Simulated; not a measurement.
# O9BaTa2Bi2, r2SCAN: a self-consistent calculation at fixed positions

Program: an electronic-structure code (development build), plane waves with its own PAW datasets. The cell is a known structure type with other elements put in, at an estimated volume, with no exact symmetry. It was generated, and needn't be a real material.

## Input

Lengths are in Å, energies in eV and positions fractional. Keys for the starting density, mixing and convergence are left out.

```yaml
crystal:
  lattice:
    - [0.03260179, 3.94404075, 0.02117292]
    - [3.96395525, 0.03260179, 0.03625803]
    - [1.88014216, 1.9193365, -12.9872257]
  atoms:
    - { symbol: O, position: [0.345497, 0.343444, 0.320261] }
    - { symbol: O, position: [0.663759, 0.658449, 0.679513] }
    - { symbol: Ba, position: [0.998934, 0.986222, 0.000405] }
    - { symbol: Ta, position: [0.414399, 0.414167, 0.175778] }
    - { symbol: Ta, position: [0.599505, 0.586928, 0.828682] }
    - { symbol: O, position: [0.504379, 0.510886, 0.001052] }
    - { symbol: O, position: [0.751146, 0.249368, 0.501034] }
    - { symbol: O, position: [0.245563, 0.757966, 0.499553] }
    - { symbol: O, position: [0.9213, 0.421986, 0.165924] }
    - { symbol: O, position: [0.424597, 0.926421, 0.156075] }
    - { symbol: O, position: [0.076809, 0.581435, 0.839432] }
    - { symbol: O, position: [0.595301, 0.079502, 0.842645] }
    - { symbol: Bi, position: [0.205825, 0.207369, 0.59445] }
    - { symbol: Bi, position: [0.795085, 0.80358, 0.400049] }
kpoints:
  mp_grid: { grid: [5, 5, 2], shift: [0.5, 0.5, 0.5] }
magnetization:
  spin_polarized: false
scf:
  occupations: { method: fermi_dirac, width: 0.0435 }
  lower_state_search: "off"
hamiltonian:
  pseudopotentials: { kind: paw }
  xc: r2scan
basis:
  ecutwfc: 500
```

## Result

- Free energy: -55804.4030 eV per cell, -3986.0288 eV per atom (its zero depends on the PAW datasets)
- Energy extrapolated to zero smearing: -55804.4030 eV per cell
- Valence electrons: 120
- k-points at the start of the run: 25
- Spin: not polarised

Electrons near each atom are the smooth valence density's integral over a sphere (radii in Å: O 0.95, Ba 1.40, Ta 1.40, Bi 1.40). The spheres may overlap, only waves up to 11 Å⁻¹ are summed, and the values aren't ionic charges.

| Atom | Electrons |
|---|---|
| O 1 | 5.70 |
| O 2 | 5.65 |
| Ba 3 | 7.43 |
| Ta 4 | 11.81 |
| Ta 5 | 11.75 |
| O 6 | 5.71 |
| O 7 | 5.66 |
| O 8 | 5.66 |
| O 9 | 5.83 |
| O 10 | 5.81 |
| O 11 | 5.83 |
| O 12 | 5.82 |
| Bi 13 | 12.49 |
| Bi 14 | 12.45 |

Long-wave Fourier components of the smooth valence density, as its integral over the cell times exp(-iG·r), in electrons:

| h k l | d, Å | Re | Im |
|---|---|---|---|
| 0 0 1 | 13.014 | -0.92 | -0.66 |
| 0 0 2 | 6.507 | 4.05 | 0.58 |
| 0 0 3 | 4.338 | -22.1 | 1.36 |
| 0 1 0 | 3.929 | -13.6 | 0.60 |
| 0 1 1 | 3.907 | -13.6 | 1.10 |
| 1 0 0 | 3.905 | -13.5 | 1.56 |
| 1 0 1 | 3.893 | -14.1 | 1.71 |
| 0 1 -1 | 3.630 | -3.77 | 1.41 |
| 1 0 -1 | 3.604 | -3.27 | 0.14 |
| 0 1 2 | 3.580 | -3.21 | 0.70 |
| 1 0 2 | 3.576 | -5.90 | -0.49 |
| 0 0 4 | 3.253 | -13.4 | -0.58 |
| 0 1 -2 | 3.181 | 26.0 | 0.17 |
| 1 0 -2 | 3.159 | 24.9 | -1.46 |

This state isn't known to be the ground state.
